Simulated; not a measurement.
# Tb2P2O8C, r2SCAN: a self-consistent calculation at fixed positions

Program: an electronic-structure code (development build), plane waves with its own PAW datasets. The cell is a crystal's, with a point defect. It was generated, and needn't be a real material.

## Input

Lengths are in Å, energies in eV and positions fractional. Keys for the starting density, mixing and convergence are left out.

```yaml
crystal:
  lattice:
    - [-3.663523, 3.552211, 3.150449]
    - [3.560374, -3.615511, 3.104878]
    - [3.691418, 3.643406, -3.222839]
  atoms:
    - { symbol: Tb, position: [0.880852, 0.133142, 0.752126] }
    - { symbol: Tb, position: [0.124154, 0.872408, 0.244293] }
    - { symbol: P, position: [0.618621, 0.37289, 0.248765] }
    - { symbol: P, position: [0.376288, 0.624448, 0.750892] }
    - { symbol: O, position: [0.293943, 0.211352, 0.067772] }
    - { symbol: O, position: [0.217057, 0.632102, 0.922569] }
    - { symbol: O, position: [0.641493, 0.211598, 0.419903] }
    - { symbol: O, position: [0.217872, 0.28902, 0.57163] }
    - { symbol: O, position: [0.707759, 0.785418, 0.921914] }
    - { symbol: O, position: [0.786305, 0.706447, 0.423458] }
    - { symbol: O, position: [0.356855, 0.783722, 0.575698] }
    - { symbol: O, position: [0.782772, 0.356977, 0.074067] }
    - { symbol: C, position: [0.006654, 0.364254, 0.334497] }
kpoints:
  mp_grid: { grid: [4, 4, 4], shift: [0.5, 0.0, 0.5] }
magnetization:
  spin_polarized: false
scf:
  occupations: { method: cold, width: 0.048 }
hamiltonian:
  pseudopotentials: { kind: paw }
  xc: r2scan
basis:
  ecutwfc: 500
```

## Result

- Free energy: -26228.3570 eV per cell, -2017.5659 eV per atom (its zero depends on the PAW datasets)
- Energy extrapolated to zero smearing: -26228.3570 eV per cell
- Valence electrons: 100
- k-points at the start of the run: 32
- Spin: not polarised

Electrons near each atom are the smooth valence density's integral over a sphere (radii in Å: Tb 1.40, P 1.39, O 0.95, C 1.06). The spheres may overlap, only waves up to 11 Å⁻¹ are summed, and the values aren't ionic charges.

| Atom | Electrons |
|---|---|
| Tb 1 | 16.70 |
| Tb 2 | 16.69 |
| P 3 | 8.66 |
| P 4 | 8.57 |
| O 5 | 5.91 |
| O 6 | 5.85 |
| O 7 | 5.84 |
| O 8 | 5.88 |
| O 9 | 5.88 |
| O 10 | 5.87 |
| O 11 | 5.82 |
| O 12 | 5.85 |
| C 13 | 3.38 |

Long-wave Fourier components of the smooth valence density, as its integral over the cell times exp(-iG·r), in electrons:

| h k l | d, Å | Re | Im |
|---|---|---|---|
| 0 0 1 | 5.125 | -0.75 | -2.62 |
| 1 -1 0 | 5.088 | -2.31 | 2.52 |
| 1 0 -1 | 4.813 | 9.97 | 2.10 |
| 0 1 -1 | 4.766 | -8.95 | -0.08 |
| 1 0 0 | 4.673 | 15.2 | -0.62 |
| 0 1 0 | 4.660 | 9.24 | -2.89 |
| 1 -1 -1 | 3.624 | 37.9 | -2.58 |
| 1 -1 1 | 3.597 | -35.7 | 0.49 |
| 1 1 -1 | 3.126 | 1.47 | -0.24 |
| 1 0 -2 | 2.927 | -4.60 | -1.77 |
| 0 1 -2 | 2.910 | -5.38 | 2.27 |
| 2 -1 -1 | 2.892 | 3.00 | -1.64 |
| 1 -2 1 | 2.862 | -4.59 | 0.74 |
| 2 -1 0 | 2.854 | -5.36 | 1.79 |

This state isn't known to be the ground state.
